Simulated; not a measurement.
# AsNi2YbOs2Si2, r2SCAN: a self-consistent calculation at fixed positions

Program: an electronic-structure code (development build), plane waves with its own PAW datasets. The cell is a stack of two films. It was generated, and needn't be a real material.

## Input

Lengths are in Å, energies in eV and positions fractional. Keys for the starting density, mixing and convergence are left out.

```yaml
crystal:
  lattice:
    - [5.448786, 0.034142, 0.012631]
    - [-1.443658, -3.71288, -0.031056]
    - [0.019218, 0.06274, 8.264354]
  atoms:
    - { symbol: As, position: [0.266309, 0.125868, 0.191146] }
    - { symbol: Ni, position: [0.688473, 0.840541, 0.099741] }
    - { symbol: Ni, position: [0.826931, 0.408093, 0.293786] }
    - { symbol: Yb, position: [0.783045, 0.78077, 0.686421] }
    - { symbol: Os, position: [0.225916, 0.51226, 0.567923] }
    - { symbol: Os, position: [0.362328, 0.086871, 0.813515] }
    - { symbol: Si, position: [0.418177, 0.131286, 0.507539] }
    - { symbol: Si, position: [0.145453, 0.484998, 0.875708] }
kpoints:
  mp_grid: { grid: [4, 5, 2], shift: [0.5, 0.5, 0.0] }
magnetization:
  spin_polarized: false
scf:
  occupations: { method: fermi_dirac }
  lower_state_search: standard
hamiltonian:
  pseudopotentials: { kind: paw }
  xc: r2scan
basis:
  ecutwfc: 500
```

## Result

- Free energy: -54429.3156 eV per cell, -6803.6644 eV per atom (its zero depends on the PAW datasets)
- Energy extrapolated to zero smearing: -54429.1169 eV per cell
- Valence electrons: 115
- k-points at the start of the run: 20
- Spin: not polarised

Electrons near each atom are the smooth valence density's integral over a sphere (radii in Å: As 1.40, Ni 1.38, Yb 1.40, Os 1.40, Si 1.40). The spheres may overlap, only waves up to 11 Å⁻¹ are summed, and the values aren't ionic charges.

| Atom | Electrons |
|---|---|
| As 1 | 13.63 |
| Ni 2 | 17.01 |
| Ni 3 | 17.09 |
| Yb 4 | 22.01 |
| Os 5 | 15.04 |
| Os 6 | 14.94 |
| Si 7 | 3.88 |
| Si 8 | 3.57 |

Long-wave Fourier components of the smooth valence density, as its integral over the cell times exp(-iG·r), in electrons:

| h k l | d, Å | Re | Im |
|---|---|---|---|
| 0 0 1 | 8.264 | -3.09 | 3.14 |
| 1 0 0 | 5.066 | -2.86 | 10.5 |
| 1 0 -1 | 4.321 | -18.3 | 7.64 |
| 1 0 1 | 4.317 | -2.88 | -0.94 |
| 0 0 2 | 4.132 | -28.9 | -26.9 |
| 1 -1 0 | 3.711 | 15.6 | -4.44 |
| 0 1 0 | 3.703 | 4.91 | 8.10 |
| 1 -1 1 | 3.403 | 4.03 | 11.7 |
| 0 1 -1 | 3.399 | 40.4 | -5.30 |
| 1 -1 -1 | 3.367 | 9.90 | -16.2 |
| 0 1 1 | 3.361 | 2.96 | 6.60 |
| 1 0 -2 | 3.204 | -14.4 | -14.2 |
| 1 0 2 | 3.200 | 5.11 | -10.2 |
| 1 -1 2 | 2.780 | 15.9 | -3.73 |

This state isn't known to be the ground state.
